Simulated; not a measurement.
# EuF3Rb, PBE +U: a self-consistent calculation at fixed positions

Program: an electronic-structure code (development build), plane waves with its own PAW datasets. The cell is a known structure type with other elements put in, at an estimated volume. It was generated, and needn't be a real material.

## Input

Lengths are in Å, energies in eV and positions fractional. Keys for the starting density, mixing and convergence are left out.

```yaml
crystal:
  lattice:
    - [5.13014861, 0.0, 0.0]
    - [0.0, 5.13014861, 0.0]
    - [0.0, 0.0, 5.13014861]
  atoms:
    - { symbol: Eu, position: [0.0, 0.0, 0.0], spin: 7.0 }
    - { symbol: F, position: [0.5, 0.0, 0.0] }
    - { symbol: F, position: [0.0, 0.5, 0.0] }
    - { symbol: F, position: [0.0, 0.0, 0.5] }
    - { symbol: Rb, position: [0.5, 0.5, 0.5] }
kpoints:
  mp_grid: { grid: [4, 4, 4], shift: [0.5, 0.5, 0.5] }
magnetization:
  spin_polarized: true
scf:
  occupations: { method: fermi_dirac }
hamiltonian:
  pseudopotentials: { kind: paw }
  xc: pbe
  hubbard:
    sites: [{ species: Eu, l: f, u_eff: 4.03 }]
    projectors: all-electron-ortho-atomic
basis:
  ecutwfc: 420
```

## Result

- Free energy: -14466.4431 eV per cell, -2893.2886 eV per atom (its zero depends on the PAW datasets)
- Energy extrapolated to zero smearing: -14466.4424 eV per cell
- Valence electrons: 47
- k-points at the start of the run: 4
- Spin: collinear
- Total spin moment of the cell: about 7.0 μB

Electrons near each atom are the smooth valence density's integral over a sphere (radii in Å: Eu 1.40, F 0.96, Rb 1.40). The spheres may overlap, only waves up to 11 Å⁻¹ are summed, and the values aren't ionic charges. The spin moments are the program's own, from other spheres that don't overlap.

| Atom | Electrons | Spin moment, μB |
|---|---|---|
| Eu 1 | 14.78 | 6.80 |
| F 2 | 6.66 | -0.01 |
| F 3 | 6.66 | -0.01 |
| F 4 | 6.66 | -0.01 |
| Rb 5 | 7.41 | 0.00 |

Eigenvalues of the Hubbard occupation matrices (spin up; spin down):

- Eu 1 4f: 1.00 1.00 1.00 1.00 1.00 1.00 1.00; 0.00 0.00 0.00 0.00 0.00 0.00 0.00

Long-wave Fourier components of the smooth valence density, as its integral over the cell times exp(-iG·r), in electrons:

| h k l | d, Å | Re | Im |
|---|---|---|---|
| 0 0 1 | 5.130 | 13.6 | 0.00 |
| 0 1 0 | 5.130 | 13.6 | 0.00 |
| 1 0 0 | 5.130 | 13.6 | 0.00 |
| 0 1 1 | 3.628 | 10.4 | 0.00 |
| 0 1 -1 | 3.628 | 10.4 | 0.00 |
| 1 0 1 | 3.628 | 10.4 | 0.00 |
| 1 0 -1 | 3.628 | 10.4 | 0.00 |
| 1 1 0 | 3.628 | 10.4 | 0.00 |
| 1 -1 0 | 3.628 | 10.4 | 0.00 |
| 1 1 1 | 2.962 | -10.9 | 0.00 |
| 1 1 -1 | 2.962 | -10.9 | 0.00 |
| 1 -1 1 | 2.962 | -10.9 | 0.00 |
| 1 -1 -1 | 2.962 | -10.9 | 0.00 |
| 0 0 2 | 2.565 | 26.9 | 0.00 |

This state isn't known to be the ground state.
